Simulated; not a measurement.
# IrZr, PBEsol with spin-orbit coupling: a self-consistent calculation at fixed positions

Program: an electronic-structure code (development build), plane waves with its own PAW datasets. The cell is a known structure type with other elements put in, at an estimated volume. It was generated, and needn't be a real material.

## Input

Lengths are in Å, energies in eV and positions fractional. Keys for the starting density, mixing and convergence are left out.

```yaml
crystal:
  lattice:
    - [3.279591, 0.0, 0.0]
    - [0.0, 3.279591, 0.0]
    - [0.0, 0.0, 3.279591]
  atoms:
    - { symbol: Ir, position: [0.0, 0.0, 0.0], spin: 1, spin_axis: [0.0, 0.0, 1.0] }
    - { symbol: Zr, position: [0.5, 0.5, 0.5] }
kpoints:
  mp_grid: { grid: [6, 6, 6], shift: [0.5, 0.5, 0.5] }
magnetization:
  noncollinear: true
  spin_orbit: true
scf:
  occupations: { method: fermi_dirac }
hamiltonian:
  pseudopotentials: { kind: paw_fr }
  xc: pbesol
basis:
  ecutwfc: 420
```

## Result

- Free energy: -15961.2598 eV per cell, -7980.6299 eV per atom (its zero depends on the PAW datasets)
- Energy extrapolated to zero smearing: -15961.2174 eV per cell
- Valence electrons: 29
- k-points at the start of the run: 18
- Spin: spinor wavefunctions, with every site's spin moment under 0.01 μB

Electrons near each atom are the smooth valence density's integral over a sphere (radii in Å: Ir 1.40, Zr 1.40). The spheres may overlap, only waves up to 11 Å⁻¹ are summed, and the values aren't ionic charges.

| Atom | Electrons |
|---|---|
| Ir 1 | 16.04 |
| Zr 2 | 10.19 |

Long-wave Fourier components of the smooth valence density, as its integral over the cell times exp(-iG·r), in electrons:

| h k l | d, Å | Re | Im |
|---|---|---|---|
| 0 0 1 | 3.280 | 4.29 | 0.00 |
| 0 1 0 | 3.280 | 4.29 | 0.00 |
| 1 0 0 | 3.280 | 4.29 | 0.00 |
| 0 1 1 | 2.319 | 11.3 | 0.00 |
| 0 1 -1 | 2.319 | 11.3 | 0.00 |
| 1 0 1 | 2.319 | 11.3 | 0.00 |
| 1 0 -1 | 2.319 | 11.3 | 0.00 |
| 1 1 0 | 2.319 | 11.3 | 0.00 |
| 1 -1 0 | 2.319 | 11.3 | 0.00 |
| 1 1 1 | 1.893 | 2.22 | 0.00 |
| 1 1 -1 | 1.893 | 2.22 | 0.00 |
| 1 -1 1 | 1.893 | 2.22 | 0.00 |
| 1 -1 -1 | 1.893 | 2.22 | 0.00 |
| 0 0 2 | 1.640 | 5.57 | 0.00 |

This state isn't known to be the ground state.
